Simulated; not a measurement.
# Rh4As4, PBE: a self-consistent calculation at fixed positions

Program: an electronic-structure code (development build), plane waves with its own PAW datasets. The cell matches entry 9017395 of the Crystallography Open Database, at 0.984 times its volume per atom.

## Input

Lengths are in Å, energies in eV and positions fractional. Keys for the starting density, mixing and convergence are left out.

```yaml
crystal:
  lattice:
    - [5.589796, 0.0, 0.0]
    - [0.0, 3.56076, 0.0]
    - [0.0, 0.0, 5.967754]
  atoms:
    - { symbol: Rh, position: [0.05, 0.25, 0.21] }
    - { symbol: Rh, position: [0.45, 0.75, 0.71] }
    - { symbol: Rh, position: [0.55, 0.25, 0.29] }
    - { symbol: Rh, position: [0.95, 0.75, 0.79] }
    - { symbol: As, position: [0.21, 0.25, 0.58] }
    - { symbol: As, position: [0.29, 0.75, 0.08] }
    - { symbol: As, position: [0.71, 0.25, 0.92] }
    - { symbol: As, position: [0.79, 0.75, 0.42] }
kpoints:
  mp_grid: { grid: [3, 5, 3], shift: [0.5, 0.5, 0.5] }
magnetization:
  spin_polarized: false
scf:
  occupations: { method: fermi_dirac, width: 0.0245 }
  lower_state_search: "off"
hamiltonian:
  pseudopotentials: { kind: paw }
  xc: pbe
basis:
  ecutwfc: 420
```

## Result

- Free energy: -45038.4359 eV per cell, -5629.8045 eV per atom (its zero depends on the PAW datasets)
- Energy extrapolated to zero smearing: -45038.4240 eV per cell
- Valence electrons: 128
- k-points at the start of the run: 12
- Spin: not polarised

Electrons near each atom are the smooth valence density's integral over a sphere (radii in Å: Rh 1.40, As 1.40). The spheres may overlap, only waves up to 11 Å⁻¹ are summed, and the values aren't ionic charges.

| Atom | Electrons |
|---|---|
| Rh 1 | 16.68 |
| Rh 2 | 16.68 |
| Rh 3 | 16.68 |
| Rh 4 | 16.68 |
| As 5 | 14.55 |
| As 6 | 14.55 |
| As 7 | 14.55 |
| As 8 | 14.55 |

Long-wave Fourier components of the smooth valence density, as its integral over the cell times exp(-iG·r), in electrons:

| h k l | d, Å | Re | Im |
|---|---|---|---|
| 1 0 1 | 4.080 | 2.07 | 0.00 |
| 1 0 -1 | 4.080 | 2.07 | 0.00 |
| 0 1 1 | 3.058 | -22.6 | 0.00 |
| 0 1 -1 | 3.058 | 22.6 | 0.00 |
| 0 0 2 | 2.984 | -16.0 | 0.00 |
| 2 0 0 | 2.795 | -0.86 | 0.00 |
| 1 1 1 | 2.683 | 28.4 | 0.00 |
| 1 1 -1 | 2.683 | 28.4 | 0.00 |
| 1 -1 1 | 2.683 | -28.4 | 0.00 |
| 1 -1 -1 | 2.683 | -28.4 | 0.00 |
| 1 0 2 | 2.632 | -35.5 | 0.00 |
| 1 0 -2 | 2.632 | 35.5 | 0.00 |
| 2 0 1 | 2.531 | -12.8 | 0.00 |
| 2 0 -1 | 2.531 | 12.8 | 0.00 |

This state isn't known to be the ground state.
